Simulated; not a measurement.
# Cl2Cr, r2SCAN: a self-consistent calculation at fixed positions

Program: an electronic-structure code (development build), plane waves with its own PAW datasets. The cell is a known structure type with other elements put in, at an estimated volume. It was generated, and needn't be a real material.

## Input

Lengths are in Å, energies in eV and positions fractional. Keys for the starting density, mixing and convergence are left out.

```yaml
crystal:
  lattice:
    - [0.0, 2.6491716, 2.6491716]
    - [2.6491716, 0.0, 2.6491716]
    - [2.6491716, 2.6491716, 0.0]
  atoms:
    - { symbol: Cl, position: [0.25, 0.25, 0.25] }
    - { symbol: Cl, position: [0.75, 0.75, 0.75] }
    - { symbol: Cr, position: [0.0, 0.0, 0.0] }
kpoints:
  mp_grid: { grid: [6, 6, 6], shift: [0.0, 0.0, 0.0] }
magnetization:
  spin_polarized: false
scf:
  occupations: { method: fermi_dirac, width: 0.0231 }
  lower_state_search: "off"
hamiltonian:
  pseudopotentials: { kind: paw }
  xc: r2scan
basis:
  ecutwfc: 500
```

## Result

- Free energy: -5548.9076 eV per cell, -1849.6359 eV per atom (its zero depends on the PAW datasets)
- Energy extrapolated to zero smearing: -5548.9076 eV per cell
- Valence electrons: 28
- k-points at the start of the run: 16
- Spin: not polarised

Electrons near each atom are the smooth valence density's integral over a sphere (radii in Å: Cl 1.28, Cr 1.40). The spheres may overlap, only waves up to 11 Å⁻¹ are summed, and the values aren't ionic charges.

| Atom | Electrons |
|---|---|
| Cl 1 | 6.70 |
| Cl 2 | 6.70 |
| Cr 3 | 14.31 |

Long-wave Fourier components of the smooth valence density, as the integral over the cell of the density times exp(-iG·r), in electrons:

| h k l | d, Å | Re | Im |
|---|---|---|---|
| 0 0 1 | 3.059 | 9.59 | 0.00 |
| 0 1 0 | 3.059 | 9.59 | 0.00 |
| 1 0 0 | 3.059 | 9.59 | 0.00 |
| 1 1 1 | 3.059 | 9.59 | 0.00 |
| 0 1 1 | 2.649 | 2.89 | 0.00 |
| 1 0 1 | 2.649 | 2.89 | 0.00 |
| 1 1 0 | 2.649 | 2.89 | 0.00 |
| 1 2 1 | 1.873 | 8.37 | 0.00 |
| 2 1 1 | 1.873 | 8.37 | 0.00 |
| 0 1 -1 | 1.873 | 8.37 | 0.00 |
| 1 0 -1 | 1.873 | 8.37 | 0.00 |
| 1 1 2 | 1.873 | 8.37 | 0.00 |
| 1 -1 0 | 1.873 | 8.37 | 0.00 |
| 1 1 -1 | 1.597 | 4.91 | 0.00 |

This state isn't known to be the ground state. Spin polarisation was switched off, and a magnetic state may lie much lower.
